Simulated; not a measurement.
# Te2SbAg, PBE: a self-consistent calculation at fixed positions

Program: an electronic-structure code (development build), plane waves with its own PAW datasets. The cell is strained, with displaced atoms. It was generated, and needn't be a real material.

## Input

Lengths are in Å, energies in eV and positions fractional. Keys for the starting density, mixing and convergence are left out.

```yaml
crystal:
  lattice:
    - [4.325037, 0.063141, -0.088603]
    - [0.063141, 4.358013, -0.000664]
    - [-0.125304, -0.000939, 6.15979]
  atoms:
    - { symbol: Te, position: [0.000966, 0.029985, 0.964281] }
    - { symbol: Te, position: [0.515913, 0.469037, 0.471927] }
    - { symbol: Sb, position: [0.068032, 0.941515, 0.463741] }
    - { symbol: Ag, position: [0.53702, 0.393724, 0.012611] }
kpoints:
  mp_grid: { grid: [4, 4, 3], shift: [0.0, 0.0, 0.5] }
magnetization:
  spin_polarized: false
scf:
  occupations: { method: fermi_dirac }
  lower_state_search: "off"
hamiltonian:
  pseudopotentials: { kind: paw }
  xc: pbe
basis:
  ecutwfc: 420
```

## Result

- Free energy: -28034.6861 eV per cell, -7008.6715 eV per atom (its zero depends on the PAW datasets)
- Energy extrapolated to zero smearing: -28034.6512 eV per cell
- Valence electrons: 66
- k-points at the start of the run: 26
- Spin: not polarised

Electrons near each atom are the smooth valence density's integral over a sphere (radii in Å: Te 1.40, Sb 1.40, Ag 1.40). The spheres may overlap, only waves up to 11 Å⁻¹ are summed, and the values aren't ionic charges.

| Atom | Electrons |
|---|---|
| Te 1 | 14.11 |
| Te 2 | 14.07 |
| Sb 3 | 12.96 |
| Ag 4 | 18.04 |

Long-wave Fourier components of the smooth valence density, as the integral over the cell of the density times exp(-iG·r), in electrons:

| h k l | d, Å | Re | Im |
|---|---|---|---|
| 0 0 1 | 6.156 | 4.45 | -3.58 |
| 0 1 0 | 4.357 | -1.56 | -10.1 |
| 1 0 0 | 4.321 | -4.66 | 0.05 |
| 1 0 -1 | 3.607 | -1.04 | 2.90 |
| 0 1 1 | 3.557 | 0.72 | -9.17 |
| 0 1 -1 | 3.555 | 0.30 | -15.1 |
| 1 0 1 | 3.471 | -2.05 | 9.30 |
| 1 1 0 | 3.114 | 39.9 | 4.00 |
| 0 0 2 | 3.078 | 38.3 | 9.35 |
| 1 -1 0 | 3.024 | 32.4 | -17.4 |
| 1 1 -1 | 2.811 | 1.67 | 5.45 |
| 1 1 1 | 2.747 | 3.25 | 0.69 |
| 1 -1 -1 | 2.746 | 4.62 | 1.86 |
| 1 -1 1 | 2.684 | -1.02 | -1.04 |

This state isn't known to be the ground state.
